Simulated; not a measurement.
# CdAg, PBE0 with spin-orbit coupling: a self-consistent calculation at fixed positions

Program: an electronic-structure code (development build), plane waves with its own PAW datasets. The cell is a crystal's, with a point defect. It was generated, and needn't be a real material.

## Input

Lengths are in Å, energies in eV and positions fractional. Keys for the starting density, mixing and convergence are left out.

```yaml
crystal:
  lattice:
    - [3.185757, 0.02933, 0.027127]
    - [0.02933, 3.419614, -0.068748]
    - [0.027127, -0.068748, 3.313848]
  atoms:
    - { symbol: Cd, position: [0.965128, 0.96681, 0.011135] }
    - { symbol: Ag, position: [0.494127, 0.506663, 0.568127] }
kpoints:
  mp_grid: { grid: [3, 3, 3], shift: [0, 0, 0] }
magnetization:
  noncollinear: true
  spin_orbit: true
scf:
  occupations: { method: gaussian, width: 0.033 }
hamiltonian:
  pseudopotentials: { kind: paw_fr }
  xc: pbe0
basis:
  ecutwfc: 420
```

## Result

The hybrid ran on the mesh above. Its free energy and density were then corrected to a 6×5×5 mesh, by adding the change that a PBE run showed between the two meshes.

- Free energy: -15848.7892 eV per cell, -7924.3946 eV per atom (its zero depends on the PAW datasets)
- Valence electrons: 39
- k-points at the start of the run: 14
- Spin: spinor wavefunctions, with every site's spin moment under 0.01 μB

Electrons near each atom are the smooth valence density's integral over a sphere (radii in Å: Cd 1.40, Ag 1.40). The spheres may overlap, only waves up to 11 Å⁻¹ are summed, and the values aren't ionic charges.

| Atom | Electrons |
|---|---|
| Cd 1 | 18.85 |
| Ag 2 | 18.18 |

Long-wave Fourier components of the smooth valence density, as its integral over the cell times exp(-iG·r), in electrons:

| h k l | d, Å | Re | Im |
|---|---|---|---|
| 0 1 0 | 3.417 | 0.49 | 3.61 |
| 0 0 1 | 3.311 | 1.99 | 4.63 |
| 1 0 0 | 3.185 | 0.48 | 2.56 |
| 0 1 -1 | 2.428 | 20.7 | 7.09 |
| 1 1 0 | 2.351 | 20.2 | 4.52 |
| 0 1 1 | 2.331 | 19.8 | -3.05 |
| 1 0 1 | 2.316 | 20.0 | -2.20 |
| 1 -1 0 | 2.309 | 20.8 | 0.90 |
| 1 0 -1 | 2.276 | 19.0 | 7.44 |
| 1 1 -1 | 1.931 | 0.51 | 0.95 |
| 1 -1 1 | 1.931 | 1.35 | 2.20 |
| 1 1 1 | 1.903 | 1.06 | 6.32 |
| 1 -1 -1 | 1.859 | 1.80 | -2.98 |
| 0 2 0 | 1.708 | 13.3 | 2.46 |

This state isn't known to be the ground state.
